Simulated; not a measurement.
# Rb2Lu2O4, r2SCAN: a self-consistent calculation at fixed positions

Program: an electronic-structure code (development build), plane waves with its own PAW datasets. The cell is strained, with displaced atoms. It was generated, and needn't be a real material.

## Input

Lengths are in Å, energies in eV and positions fractional. Keys for the starting density, mixing and convergence are left out.

```yaml
crystal:
  lattice:
    - [5.048238, 2.877353, 0.062755]
    - [-1.767001, 3.023286, -0.062834]
    - [0.160021, -2.05935, 6.563224]
  atoms:
    - { symbol: Rb, position: [0.99231, 0.016261, 0.002269] }
    - { symbol: Rb, position: [0.496119, 0.493299, 0.012227] }
    - { symbol: Lu, position: [0.242968, 0.744551, 0.504928] }
    - { symbol: Lu, position: [0.748091, 0.236491, 0.484895] }
    - { symbol: O, position: [0.085926, 0.330815, 0.660757] }
    - { symbol: O, position: [0.646253, 0.837462, 0.676572] }
    - { symbol: O, position: [0.388661, 0.148416, 0.340245] }
    - { symbol: O, position: [0.874809, 0.640634, 0.332023] }
kpoints:
  mp_grid: { grid: [3, 5, 3], shift: [0.5, 0.0, 0.5] }
magnetization:
  spin_polarized: false
scf:
  occupations: { method: fermi_dirac }
  lower_state_search: "off"
hamiltonian:
  pseudopotentials: { kind: paw }
  xc: r2scan
basis:
  ecutwfc: 500
```

## Result

- Free energy: -38330.3098 eV per cell, -4791.2887 eV per atom (its zero depends on the PAW datasets)
- Energy extrapolated to zero smearing: -38330.3098 eV per cell
- Valence electrons: 92
- k-points at the start of the run: 23
- Spin: not polarised

Electrons near each atom are the smooth valence density's integral over a sphere (radii in Å: Rb 1.40, Lu 1.40, O 0.95). The spheres may overlap, only waves up to 11 Å⁻¹ are summed, and the values aren't ionic charges.

| Atom | Electrons |
|---|---|
| Rb 1 | 7.52 |
| Rb 2 | 7.51 |
| Lu 3 | 22.96 |
| Lu 4 | 23.22 |
| O 5 | 5.73 |
| O 6 | 5.68 |
| O 7 | 5.73 |
| O 8 | 5.75 |

Long-wave Fourier components of the smooth valence density, as its integral over the cell times exp(-iG·r), in electrons:

| h k l | d, Å | Re | Im |
|---|---|---|---|
| 0 0 1 | 6.538 | -42.2 | -1.89 |
| 1 0 0 | 5.764 | 1.81 | 2.26 |
| 1 0 -1 | 4.623 | -2.74 | -1.90 |
| 1 0 1 | 4.076 | 0.09 | 1.25 |
| 0 1 -1 | 3.412 | 1.64 | -0.77 |
| 0 1 0 | 3.351 | 0.89 | -0.93 |
| 0 0 2 | 3.269 | 35.1 | 1.79 |
| 1 0 -2 | 3.011 | 4.09 | -0.45 |
| 1 1 -1 | 2.959 | -20.7 | -1.12 |
| 1 -1 0 | 2.958 | -23.4 | 1.33 |
| 1 -1 1 | 2.913 | 25.2 | 1.50 |
| 2 0 0 | 2.882 | -23.9 | -0.69 |
| 1 1 0 | 2.840 | 23.9 | 1.74 |
| 0 1 -2 | 2.778 | -3.18 | -1.93 |

This state isn't known to be the ground state.
